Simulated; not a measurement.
# P4Au2Y2, a composed functional: a self-consistent calculation at fixed positions

Program: an electronic-structure code (development build), plane waves with its own PAW datasets. The cell is a known structure type with other elements put in, at an estimated volume. It was generated, and needn't be a real material.

## Input

Lengths are in Å, energies in eV and positions fractional. Keys for the starting density, mixing and convergence are left out.

```yaml
crystal:
  lattice:
    - [2.674302, 2.703173, 0.0]
    - [2.674302, -2.703173, 0.0]
    - [0.0, 0.0, -9.801143]
  atoms:
    - { symbol: P, position: [0.25, 0.25, 0.0] }
    - { symbol: P, position: [0.75, 0.75, 0.0] }
    - { symbol: Au, position: [0.25, 0.25, 0.5] }
    - { symbol: Au, position: [0.75, 0.75, 0.5] }
    - { symbol: "Y", position: [0.25, 0.75, 0.76584] }
    - { symbol: "Y", position: [0.75, 0.25, 0.23416] }
    - { symbol: P, position: [0.25, 0.75, 0.3414] }
    - { symbol: P, position: [0.75, 0.25, 0.6586] }
kpoints:
  mp_grid: { grid: [4, 4, 1], shift: [0, 0, 0] }
magnetization:
  spin_polarized: false
scf:
  occupations: { method: gaussian, width: 0.271 }
hamiltonian:
  pseudopotentials: { kind: paw }
  xc: { preset: r2scan0, exx: 0.25 }
basis:
  ecutwfc: 500
```

## Result

The hybrid ran on the mesh above. Its free energy and density were then corrected to a 5×5×2 mesh, by adding the change that an r2SCAN run showed between the two meshes.

- Free energy: -37080.6383 eV per cell, -4635.0798 eV per atom (its zero depends on the PAW datasets)
- Valence electrons: 80
- k-points at the start of the run: 7
- Spin: not polarised

Electrons near each atom are the smooth valence density's integral over a sphere (radii in Å: P 1.39, Au 1.40, Y 1.40). The spheres may overlap, only waves up to 11 Å⁻¹ are summed, and the values aren't ionic charges.

| Atom | Electrons |
|---|---|
| P 1 | 4.38 |
| P 2 | 4.38 |
| Au 3 | 18.43 |
| Au 4 | 18.43 |
| Y 5 | 8.86 |
| Y 6 | 8.86 |
| P 7 | 5.03 |
| P 8 | 5.03 |

Long-wave Fourier components of the smooth valence density, as its integral over the cell times exp(-iG·r), in electrons:

| h k l | d, Å | Re | Im |
|---|---|---|---|
| 0 0 1 | 9.801 | -30.0 | 0.00 |
| 0 0 2 | 4.901 | 19.7 | 0.00 |
| 0 1 1 | 3.545 | -8.16 | 0.00 |
| 0 1 -1 | 3.545 | 8.16 | 0.00 |
| 1 0 1 | 3.545 | 8.16 | 0.00 |
| 1 0 -1 | 3.545 | -8.16 | 0.00 |
| 0 0 3 | 3.267 | -20.2 | 0.00 |
| 0 1 2 | 3.004 | -5.28 | 0.00 |
| 0 1 -2 | 3.004 | 5.28 | 0.00 |
| 1 0 2 | 3.004 | 5.28 | 0.00 |
| 1 0 -2 | 3.004 | -5.28 | 0.00 |
| 1 -1 0 | 2.703 | 12.1 | 0.00 |
| 1 1 0 | 2.674 | -12.1 | 0.00 |
| 1 -1 1 | 2.606 | -17.6 | 0.00 |

This state isn't known to be the ground state.
